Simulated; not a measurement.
# Zr2Si2Al, PBE: a self-consistent calculation at fixed positions

Program: an electronic-structure code (development build), plane waves with its own PAW datasets. The cell is a known structure type with other elements put in, then strained and with its atoms displaced. It was generated, and needn't be a real material.

## Input

Lengths are in Å, energies in eV and positions fractional. Keys for the starting density, mixing and convergence are left out.

```yaml
crystal:
  lattice:
    - [-0.005455, 0.032643, 3.784628]
    - [4.05022, -2.654575, 1.863479]
    - [4.068013, 2.672914, -1.874954]
  atoms:
    - { symbol: Zr, position: [0.545882, 0.714017, 0.736059] }
    - { symbol: Zr, position: [0.530893, 0.285794, 0.309416] }
    - { symbol: Si, position: [0.759435, 0.705666, 0.254495] }
    - { symbol: Si, position: [0.24868, 0.299572, 0.723318] }
    - { symbol: Al, position: [0.019747, 0.010236, 0.990608] }
kpoints:
  mp_grid: { grid: [6, 4, 4], shift: [0.0, 0.5, 0.5] }
magnetization:
  spin_polarized: false
scf:
  occupations: { method: fermi_dirac }
  lower_state_search: "off"
hamiltonian:
  pseudopotentials: { kind: paw }
  xc: pbe
basis:
  ecutwfc: 420
```

## Result

- Free energy: -10179.8464 eV per cell, -2035.9693 eV per atom (its zero depends on the PAW datasets)
- Energy extrapolated to zero smearing: -10179.8098 eV per cell
- Valence electrons: 35
- k-points at the start of the run: 48
- Spin: not polarised

Electrons near each atom are the smooth valence density's integral over a sphere (radii in Å: Zr 1.40, Si 1.40, Al 1.40). The spheres may overlap, only waves up to 11 Å⁻¹ are summed, and the values aren't ionic charges.

| Atom | Electrons |
|---|---|
| Zr 1 | 10.21 |
| Zr 2 | 10.18 |
| Si 3 | 3.89 |
| Si 4 | 3.85 |
| Al 5 | 2.58 |

Long-wave Fourier components of the smooth valence density, as its integral over the cell times exp(-iG·r), in electrons:

| h k l | d, Å | Re | Im |
|---|---|---|---|
| 0 0 1 | 4.482 | -2.80 | 0.62 |
| 0 1 0 | 4.463 | -3.67 | -0.06 |
| 0 1 1 | 4.059 | -8.88 | 2.28 |
| 1 0 -1 | 3.434 | 1.52 | -0.23 |
| 1 1 0 | 3.426 | 0.23 | -0.65 |
| 1 0 0 | 3.117 | -11.4 | 2.90 |
| 1 1 -1 | 3.067 | -10.7 | 0.92 |
| 0 1 -1 | 2.680 | 8.94 | 1.57 |
| 1 1 1 | 2.472 | 7.64 | -3.16 |
| 1 -1 -1 | 2.472 | 8.28 | -0.81 |
| 1 0 -2 | 2.453 | 8.07 | 0.29 |
| 1 2 0 | 2.441 | 8.57 | -2.01 |
| 0 1 2 | 2.420 | 5.49 | -1.50 |
| 0 2 1 | 2.411 | 5.06 | -0.81 |

This state isn't known to be the ground state.
